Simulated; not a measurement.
# LiZnAs, PBE: a self-consistent calculation at fixed positions

Program: an electronic-structure code (development build), plane waves with its own PAW datasets. The cell is a known structure type with other elements put in, then strained and with its atoms displaced. It was generated, and needn't be a real material.

## Input

Lengths are in Å, energies in eV and positions fractional. Keys for the starting density, mixing and convergence are left out.

```yaml
crystal:
  lattice:
    - [0.01137, 2.876425, 2.881774]
    - [2.933518, -0.036943, 2.930088]
    - [2.926979, 2.9182, -0.030405]
  atoms:
    - { symbol: Li, position: [0.72443, 0.727324, 0.755908] }
    - { symbol: Zn, position: [0.219462, 0.240907, 0.23513] }
    - { symbol: As, position: [0.010521, 0.003086, 0.996963] }
kpoints:
  mp_grid: { grid: [5, 5, 5], shift: [0.5, 0.0, 0.0] }
magnetization:
  spin_polarized: false
scf:
  occupations: { method: fermi_dirac }
  lower_state_search: "off"
hamiltonian:
  pseudopotentials: { kind: paw }
  xc: pbe
basis:
  ecutwfc: 420
```

## Result

- Free energy: -8381.1885 eV per cell, -2793.7295 eV per atom (its zero depends on the PAW datasets)
- Energy extrapolated to zero smearing: -8381.1884 eV per cell
- Valence electrons: 30
- k-points at the start of the run: 63
- Spin: not polarised

Electrons near each atom are the smooth valence density's integral over a sphere (radii in Å: Li 1.40, Zn 1.40, As 1.40). The spheres may overlap, only waves up to 11 Å⁻¹ are summed, and the values aren't ionic charges.

| Atom | Electrons |
|---|---|
| Li 1 | 3.00 |
| Zn 2 | 11.38 |
| As 3 | 14.36 |

Long-wave Fourier components of the smooth valence density, as the integral over the cell of the density times exp(-iG·r), in electrons:

| h k l | d, Å | Re | Im |
|---|---|---|---|
| 0 1 0 | 3.408 | 11.2 | -7.22 |
| 0 0 1 | 3.397 | 11.8 | -6.74 |
| 1 1 1 | 3.350 | 8.37 | 5.76 |
| 1 0 0 | 3.333 | 12.1 | -7.50 |
| 0 1 1 | 2.925 | -0.08 | -1.45 |
| 1 1 0 | 2.920 | 0.12 | -3.46 |
| 1 0 1 | 2.915 | 0.15 | -3.04 |
| 0 1 -1 | 2.091 | 15.5 | -0.25 |
| 1 2 1 | 2.073 | 14.7 | 2.54 |
| 1 1 2 | 2.066 | 14.7 | 2.78 |
| 1 -1 0 | 2.063 | 15.3 | 0.57 |
| 1 0 -1 | 2.060 | 15.3 | 0.32 |
| 2 1 1 | 2.036 | 14.1 | 2.98 |
| 1 2 0 | 1.777 | 5.03 | 3.53 |

This state isn't known to be the ground state.
